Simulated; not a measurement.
# Sr4As4Te4, PBE +U: a self-consistent calculation at fixed positions

Program: an electronic-structure code (development build), plane waves with its own PAW datasets. The cell is a known structure type with other elements put in, then strained and with its atoms displaced. It was generated, and needn't be a real material.

## Input

Lengths are in Å, energies in eV and positions fractional. Keys for the starting density, mixing and convergence are left out.

```yaml
crystal:
  lattice:
    - [7.4715, 0.067713, 0.094134]
    - [0.03636, 4.179035, -0.049614]
    - [0.123444, -0.121167, 9.648893]
  atoms:
    - { symbol: Sr, position: [0.231019, 0.235309, 0.345217] }
    - { symbol: Sr, position: [0.277926, 0.75947, 0.831789] }
    - { symbol: Sr, position: [0.720234, 0.248129, 0.138761] }
    - { symbol: Sr, position: [0.780464, 0.752582, 0.655742] }
    - { symbol: As, position: [0.10713, 0.24262, 0.026261] }
    - { symbol: As, position: [0.38888, 0.747375, 0.537668] }
    - { symbol: As, position: [0.592856, 0.258024, 0.461822] }
    - { symbol: As, position: [0.920437, 0.748933, 0.963744] }
    - { symbol: Te, position: [0.091679, 0.265541, 0.645117] }
    - { symbol: Te, position: [0.419864, 0.728444, 0.147526] }
    - { symbol: Te, position: [0.572904, 0.254288, 0.851898] }
    - { symbol: Te, position: [0.918856, 0.739097, 0.346357] }
kpoints:
  mp_grid: { grid: [3, 4, 2], shift: [0.0, 0.0, 0.5] }
magnetization:
  spin_polarized: false
scf:
  occupations: { method: gaussian, width: 0.0162 }
  lower_state_search: "off"
hamiltonian:
  pseudopotentials: { kind: paw }
  xc: pbe
  hubbard:
    projectors: all-electron-ortho-atomic
    sites: [{ species: Te, l: p, u_eff: 3.81 }]
basis:
  ecutwfc: 420
```

## Result

- Free energy: -61522.0734 eV per cell, -5126.8394 eV per atom (its zero depends on the PAW datasets)
- Energy extrapolated to zero smearing: -61522.0726 eV per cell
- Valence electrons: 164
- k-points at the start of the run: 12
- Spin: not polarised

Electrons near each atom are the smooth valence density's integral over a sphere (radii in Å: Sr 1.40, As 1.40, Te 1.40). The spheres may overlap, only waves up to 11 Å⁻¹ are summed, and the values aren't ionic charges.

| Atom | Electrons |
|---|---|
| Sr 1 | 8.21 |
| Sr 2 | 8.25 |
| Sr 3 | 8.20 |
| Sr 4 | 8.16 |
| As 5 | 13.91 |
| As 6 | 13.92 |
| As 7 | 13.86 |
| As 8 | 13.96 |
| Te 9 | 14.34 |
| Te 10 | 14.31 |
| Te 11 | 14.33 |
| Te 12 | 14.28 |

Eigenvalues of the Hubbard occupation matrices (for one spin):

- Te 9 5p: 0.80 0.86 0.89
- Te 10 5p: 0.81 0.86 0.88
- Te 11 5p: 0.82 0.86 0.90
- Te 12 5p: 0.80 0.87 0.87

Long-wave Fourier components of the smooth valence density, as its integral over the cell times exp(-iG·r), in electrons:

| h k l | d, Å | Re | Im |
|---|---|---|---|
| 0 0 1 | 9.644 | 0.61 | 1.37 |
| 1 0 0 | 7.469 | -0.54 | -4.81 |
| 1 0 1 | 5.980 | 12.7 | 1.45 |
| 1 0 -1 | 5.833 | 8.62 | 0.38 |
| 0 0 2 | 4.822 | 20.3 | 0.28 |
| 0 1 0 | 4.178 | -3.10 | -0.02 |
| 1 0 2 | 4.099 | -9.40 | -0.25 |
| 1 0 -2 | 4.005 | 11.6 | -1.85 |
| 0 1 -1 | 3.869 | -5.97 | -1.20 |
| 0 1 1 | 3.799 | 8.13 | 0.04 |
| 2 0 0 | 3.734 | 16.5 | -0.19 |
| 1 1 0 | 3.675 | 0.76 | 2.57 |
| 1 -1 0 | 3.618 | 1.16 | -3.46 |
| 2 0 1 | 3.513 | 18.4 | -2.45 |

This state isn't known to be the ground state.
